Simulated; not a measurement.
# Tm3Nd, a composed functional: a self-consistent calculation at fixed positions

Program: an electronic-structure code (development build), plane waves with its own PAW datasets. The cell is a crystal's, with a point defect. It was generated, and needn't be a real material.

## Input

Lengths are in Å, energies in eV and positions fractional. Keys for the starting density, mixing and convergence are left out.

```yaml
crystal:
  lattice:
    - [5.414252, 3.117616, -0.011379]
    - [-1.80695, 3.121425, -0.02342]
    - [0.009454, -0.037005, 5.695666]
  atoms:
    - { symbol: Tm, position: [0.145144, 0.550975, 0.285523] }
    - { symbol: Tm, position: [0.629478, 0.958418, 0.265146] }
    - { symbol: Nd, position: [0.316175, 0.937582, 0.76416] }
    - { symbol: Tm, position: [0.817719, 0.549369, 0.716434] }
kpoints:
  mp_grid: { grid: [3, 5, 3], shift: [0.5, 0.0, 0.0] }
magnetization:
  spin_polarized: false
scf:
  occupations: { method: gaussian, width: 0.0197 }
  lower_state_search: "off"
hamiltonian:
  pseudopotentials: { kind: paw }
  xc:
    exchange: { pbe: { weight: 1.0, kappa: 0.719, mu: 0.2663 } }
    correlation: pbesol
basis:
  ecutwfc: 420
```

## Result

- Free energy: -46329.7420 eV per cell, -11582.4355 eV per atom (its zero depends on the PAW datasets)
- Energy extrapolated to zero smearing: -46329.7345 eV per cell
- Valence electrons: 83
- k-points at the start of the run: 23
- Spin: not polarised

Electrons near each atom are the smooth valence density's integral over a sphere (radii in Å: Tm 1.40, Nd 1.40). The spheres may overlap, only waves up to 11 Å⁻¹ are summed, and the values aren't ionic charges.

| Atom | Electrons |
|---|---|
| Tm 1 | 20.95 |
| Tm 2 | 20.93 |
| Nd 3 | 11.60 |
| Tm 4 | 20.95 |

Long-wave Fourier components of the smooth valence density, as its integral over the cell times exp(-iG·r), in electrons:

| h k l | d, Å | Re | Im |
|---|---|---|---|
| 1 0 0 | 6.248 | 2.35 | 7.00 |
| 0 0 1 | 5.695 | -9.73 | -9.12 |
| 1 0 -1 | 4.217 | 5.77 | -7.71 |
| 1 0 1 | 4.201 | -12.3 | 3.09 |
| 0 1 0 | 3.607 | -8.84 | 18.3 |
| 1 -1 0 | 3.127 | -27.9 | 2.47 |
| 2 0 0 | 3.124 | -20.1 | -14.5 |
| 1 1 0 | 3.120 | -30.0 | 4.91 |
| 0 1 -1 | 3.065 | 3.92 | 6.99 |
| 0 1 1 | 3.029 | 7.28 | -11.6 |
| 0 0 2 | 2.848 | -48.7 | 4.28 |
| 1 -1 1 | 2.752 | 43.2 | 13.0 |
| 1 1 -1 | 2.752 | -33.9 | -9.67 |
| 2 0 -1 | 2.743 | 46.8 | 11.7 |

This state isn't known to be the ground state.
